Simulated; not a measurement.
# Gd2O2Br2, r2SCAN: a self-consistent calculation at fixed positions

Program: an electronic-structure code (development build), plane waves with its own PAW datasets. The cell is disordered. It was generated, and needn't be a real material.

## Input

Lengths are in Å, energies in eV and positions fractional. Keys for the starting density, mixing and convergence are left out.

```yaml
crystal:
  lattice:
    - [5.151919, 0.28142, -0.252323]
    - [-0.834758, 5.599853, -0.412902]
    - [0.020682, -0.165896, 4.637266]
  atoms:
    - { symbol: Gd, position: [0.165945, 0.203551, 0.855768] }
    - { symbol: Gd, position: [0.812227, 0.672795, 0.120551] }
    - { symbol: O, position: [0.41764, 0.816047, 0.82179] }
    - { symbol: O, position: [0.737155, 0.902576, 0.646504] }
    - { symbol: Br, position: [0.66499, 0.301086, 0.536587] }
    - { symbol: Br, position: [0.308462, 0.568858, 0.428023] }
kpoints:
  mp_grid: { grid: [4, 3, 4], shift: [0.0, 0.5, 0.5] }
magnetization:
  spin_polarized: false
scf:
  occupations: { method: methfessel_paxton, width: 0.1723 }
hamiltonian:
  pseudopotentials: { kind: paw }
  xc: r2scan
basis:
  ecutwfc: 500
```

## Result

- Free energy: -25399.8667 eV per cell, -4233.3111 eV per atom (its zero depends on the PAW datasets)
- Energy extrapolated to zero smearing: -25399.8921 eV per cell
- Valence electrons: 62
- k-points at the start of the run: 24
- Spin: not polarised

Electrons near each atom are the smooth valence density's integral over a sphere (radii in Å: Gd 1.40, O 0.95, Br 1.40). The spheres may overlap, only waves up to 11 Å⁻¹ are summed, and the values aren't ionic charges.

| Atom | Electrons |
|---|---|
| Gd 1 | 15.76 |
| Gd 2 | 15.73 |
| O 3 | 5.46 |
| O 4 | 5.45 |
| Br 5 | 6.24 |
| Br 6 | 6.27 |

Long-wave Fourier components of the smooth valence density, as the integral over the cell of the density times exp(-iG·r), in electrons:

| h k l | d, Å | Re | Im |
|---|---|---|---|
| 0 1 0 | 5.618 | -2.53 | 4.47 |
| 1 0 0 | 5.137 | 2.98 | 3.27 |
| 0 0 1 | 4.605 | 8.43 | 9.53 |
| 1 -1 0 | 3.984 | 15.9 | 1.76 |
| 0 1 -1 | 3.778 | -11.2 | -10.2 |
| 1 1 0 | 3.623 | -16.7 | -7.58 |
| 1 0 -1 | 3.530 | -3.35 | -0.24 |
| 0 1 1 | 3.379 | 11.7 | 15.3 |
| 1 0 1 | 3.337 | 19.0 | -4.63 |
| 1 -1 1 | 3.069 | -0.68 | -4.14 |
| 1 1 -1 | 3.018 | -22.4 | -11.6 |
| 1 -1 -1 | 2.960 | 21.2 | -7.62 |
| 0 2 0 | 2.809 | -15.8 | -6.97 |
| 1 1 1 | 2.703 | -6.23 | -11.1 |

This state isn't known to be the ground state. Spin polarisation was switched off, and a magnetic state may lie much lower.
